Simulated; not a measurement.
# HfSnPt, r2SCAN: a self-consistent calculation at fixed positions

Program: an electronic-structure code (development build), plane waves with its own PAW datasets. The cell is a known structure type with other elements put in, at an estimated volume. It was generated, and needn't be a real material.

## Input

Lengths are in Å, energies in eV and positions fractional. Keys for the starting density, mixing and convergence are left out.

```yaml
crystal:
  lattice:
    - [0.0, 3.255295, 3.255295]
    - [3.255295, 0.0, 3.255295]
    - [3.255295, 3.255295, 0.0]
  atoms:
    - { symbol: Hf, position: [0.0, 0.0, 0.0] }
    - { symbol: Sn, position: [0.25, 0.25, 0.25] }
    - { symbol: Pt, position: [0.5, 0.5, 0.5] }
kpoints:
  mp_grid: { grid: [5, 5, 5], shift: [0.0, 0.0, 0.0] }
magnetization:
  spin_polarized: false
scf:
  occupations: { method: fermi_dirac }
  lower_state_search: "off"
hamiltonian:
  pseudopotentials: { kind: paw }
  xc: r2scan
basis:
  ecutwfc: 500
```

## Result

- Free energy: -34309.0500 eV per cell, -11436.3500 eV per atom (its zero depends on the PAW datasets)
- Energy extrapolated to zero smearing: -34309.0329 eV per cell
- Valence electrons: 58
- k-points at the start of the run: 10
- Spin: not polarised

Electrons near each atom are the smooth valence density's integral over a sphere (radii in Å: Hf 1.40, Sn 1.40, Pt 1.40). The spheres may overlap, only waves up to 11 Å⁻¹ are summed, and the values aren't ionic charges.

| Atom | Electrons |
|---|---|
| Hf 1 | 23.77 |
| Sn 2 | 12.60 |
| Pt 3 | 16.93 |

Long-wave Fourier components of the smooth valence density, as its integral over the cell times exp(-iG·r), in electrons:

| h k l | d, Å | Re | Im |
|---|---|---|---|
| 0 1 0 | 3.759 | 6.62 | -9.65 |
| 1 0 0 | 3.759 | 6.62 | -9.65 |
| 0 0 1 | 3.759 | 6.62 | -9.65 |
| 1 1 1 | 3.759 | 6.62 | 9.65 |
| 1 1 0 | 3.255 | 21.1 | 0.00 |
| 0 1 1 | 3.255 | 21.1 | 0.00 |
| 1 0 1 | 3.255 | 21.1 | 0.00 |
| 0 1 -1 | 2.302 | 28.2 | 0.00 |
| 1 0 -1 | 2.302 | 28.2 | 0.00 |
| 1 2 1 | 2.302 | 28.2 | 0.00 |
| 1 -1 0 | 2.302 | 28.2 | 0.00 |
| 2 1 1 | 2.302 | 28.2 | 0.00 |
| 1 1 2 | 2.302 | 28.2 | 0.00 |
| 0 2 1 | 1.963 | 5.81 | 5.00 |

This state isn't known to be the ground state.
